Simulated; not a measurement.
# Li2Cd2Si2S8, PBE: a self-consistent calculation at fixed positions

Program: an electronic-structure code (development build), plane waves with its own PAW datasets. The cell is a slab in vacuum. It was generated, and needn't be a real material.

## Input

Lengths are in Å, energies in eV and positions fractional. Keys for the starting density, mixing and convergence are left out.

```yaml
crystal:
  lattice:
    - [5.83152, 0.0, 0.0]
    - [-2.855171, -11.309556, 0.0]
    - [0.0, 0.0, 14.102385]
  atoms:
    - { symbol: Li, position: [0.817907, 0.164223, 0.23356] }
    - { symbol: Li, position: [0.930755, 0.526447, 0.05274] }
    - { symbol: Cd, position: [0.087383, 0.833336, 0.193463] }
    - { symbol: Cd, position: [0.375847, 0.421084, 0.219155] }
    - { symbol: Si, position: [0.58376, 0.795319, 0.059872] }
    - { symbol: Si, position: [0.190318, 0.273895, 0.048008] }
    - { symbol: S, position: [0.389253, 0.466612, 0.055079] }
    - { symbol: S, position: [0.712051, 0.710799, 0.192287] }
    - { symbol: S, position: [0.267736, 0.195403, 0.175153] }
    - { symbol: S, position: [0.805916, 0.971446, 0.080581] }
    - { symbol: S, position: [0.410348, 0.939887, 0.303611] }
    - { symbol: S, position: [0.88636, 0.273431, 0.041354] }
    - { symbol: S, position: [0.241635, 0.761153, 0.037231] }
    - { symbol: S, position: [0.943938, 0.41922, 0.248522] }
kpoints:
  mp_grid: { grid: [3, 2, 1], shift: [0.5, 0.5, 0.0] }
magnetization:
  spin_polarized: false
scf:
  occupations: { method: gaussian, width: 0.1932 }
  lower_state_search: "off"
hamiltonian:
  pseudopotentials: { kind: paw }
  xc: pbe
basis:
  ecutwfc: 420
```

## Result

- Free energy: -25406.3628 eV per cell, -1814.7402 eV per atom (its zero depends on the PAW datasets)
- Energy extrapolated to zero smearing: -25406.2070 eV per cell
- Valence electrons: 102
- k-points at the start of the run: 3
- Spin: not polarised

Electrons near each atom are the smooth valence density's integral over a sphere (radii in Å: Li 1.40, Cd 1.40, Si 1.40, S 1.32). The spheres may overlap, only waves up to 11 Å⁻¹ are summed, and the values aren't ionic charges.

| Atom | Electrons |
|---|---|
| Li 1 | 2.27 |
| Li 2 | 2.25 |
| Cd 3 | 18.78 |
| Cd 4 | 18.70 |
| Si 5 | 3.70 |
| Si 6 | 4.28 |
| S 7 | 5.34 |
| S 8 | 5.28 |
| S 9 | 5.34 |
| S 10 | 5.19 |
| S 11 | 4.98 |
| S 12 | 5.61 |
| S 13 | 5.47 |
| S 14 | 5.07 |

Long-wave Fourier components of the smooth valence density, as its integral over the cell times exp(-iG·r), in electrons:

| h k l | d, Å | Re | Im |
|---|---|---|---|
| 0 0 1 | 14.102 | 45.1 | -73.2 |
| 0 1 0 | 11.310 | -7.64 | 4.87 |
| 0 1 1 | 8.823 | 0.24 | 8.24 |
| 0 1 -1 | 8.823 | -8.09 | -3.14 |
| 0 0 2 | 7.051 | -26.9 | -42.1 |
| 0 1 2 | 5.984 | 9.05 | 0.79 |
| 0 1 -2 | 5.984 | -0.77 | -4.54 |
| 0 2 0 | 5.655 | -5.00 | 37.2 |
| 1 0 0 | 5.654 | 5.00 | -20.8 |
| 1 -1 0 | 5.639 | 13.6 | -1.32 |
| 0 2 1 | 5.249 | 22.4 | 11.8 |
| 0 2 -1 | 5.249 | -39.3 | 10.4 |
| 1 0 1 | 5.248 | -11.9 | -8.30 |
| 1 0 -1 | 5.248 | 24.0 | -3.00 |

This state isn't known to be the ground state.
